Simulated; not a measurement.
# Si2Ru2Sm2, PBE: a self-consistent calculation at fixed positions

Program: an electronic-structure code (development build), plane waves with its own PAW datasets. The cell matches entry 1536476 of the Crystallography Open Database, at 0.961 times its volume per atom.

## Input

Lengths are in Å, energies in eV and positions fractional. Keys for the starting density, mixing and convergence are left out.

```yaml
crystal:
  lattice:
    - [4.12844467, 0.0, 0.0]
    - [0.0, 4.12844467, 0.0]
    - [0.0, 0.0, 6.59880016]
  atoms:
    - { symbol: Si, position: [0.25, 0.25, 0.175] }
    - { symbol: Si, position: [0.75, 0.75, 0.825] }
    - { symbol: Ru, position: [0.75, 0.25, 0.0] }
    - { symbol: Ru, position: [0.25, 0.75, 0.0] }
    - { symbol: Sm, position: [0.25, 0.25, 0.679] }
    - { symbol: Sm, position: [0.75, 0.75, 0.321] }
kpoints:
  mp_grid: { grid: [4, 4, 3], shift: [0.5, 0.5, 0.5] }
magnetization:
  spin_polarized: false
scf:
  occupations: { method: fermi_dirac, width: 0.0816 }
  lower_state_search: "off"
hamiltonian:
  pseudopotentials: { kind: paw }
  xc: pbe
basis:
  ecutwfc: 420
```

## Result

- Free energy: -29513.2504 eV per cell, -4918.8751 eV per atom (its zero depends on the PAW datasets)
- Energy extrapolated to zero smearing: -29512.7418 eV per cell
- Valence electrons: 72
- k-points at the start of the run: 6
- Spin: not polarised

Electrons near each atom are the smooth valence density's integral over a sphere (radii in Å: Si 1.40, Ru 1.40, Sm 1.40). The spheres may overlap, only waves up to 11 Å⁻¹ are summed, and the values aren't ionic charges.

| Atom | Electrons |
|---|---|
| Si 1 | 4.01 |
| Si 2 | 4.01 |
| Ru 3 | 15.64 |
| Ru 4 | 15.64 |
| Sm 5 | 13.81 |
| Sm 6 | 13.81 |

Long-wave Fourier components of the smooth valence density, as its integral over the cell times exp(-iG·r), in electrons:

| h k l | d, Å | Re | Im |
|---|---|---|---|
| 0 0 1 | 6.599 | 19.7 | 0.00 |
| 0 1 1 | 3.500 | 15.1 | 0.00 |
| 0 1 -1 | 3.500 | -15.1 | 0.00 |
| 1 0 1 | 3.500 | 15.1 | 0.00 |
| 1 0 -1 | 3.500 | -15.1 | 0.00 |
| 0 0 2 | 3.299 | 7.23 | 0.00 |
| 1 1 1 | 2.670 | 23.2 | 0.00 |
| 1 1 -1 | 2.670 | 23.2 | 0.00 |
| 1 -1 1 | 2.670 | -23.2 | 0.00 |
| 1 -1 -1 | 2.670 | -23.2 | 0.00 |
| 0 1 2 | 2.577 | -12.4 | 0.00 |
| 0 1 -2 | 2.577 | 12.4 | 0.00 |
| 1 0 2 | 2.577 | -12.4 | 0.00 |
| 1 0 -2 | 2.577 | 12.4 | 0.00 |

This state isn't known to be the ground state.
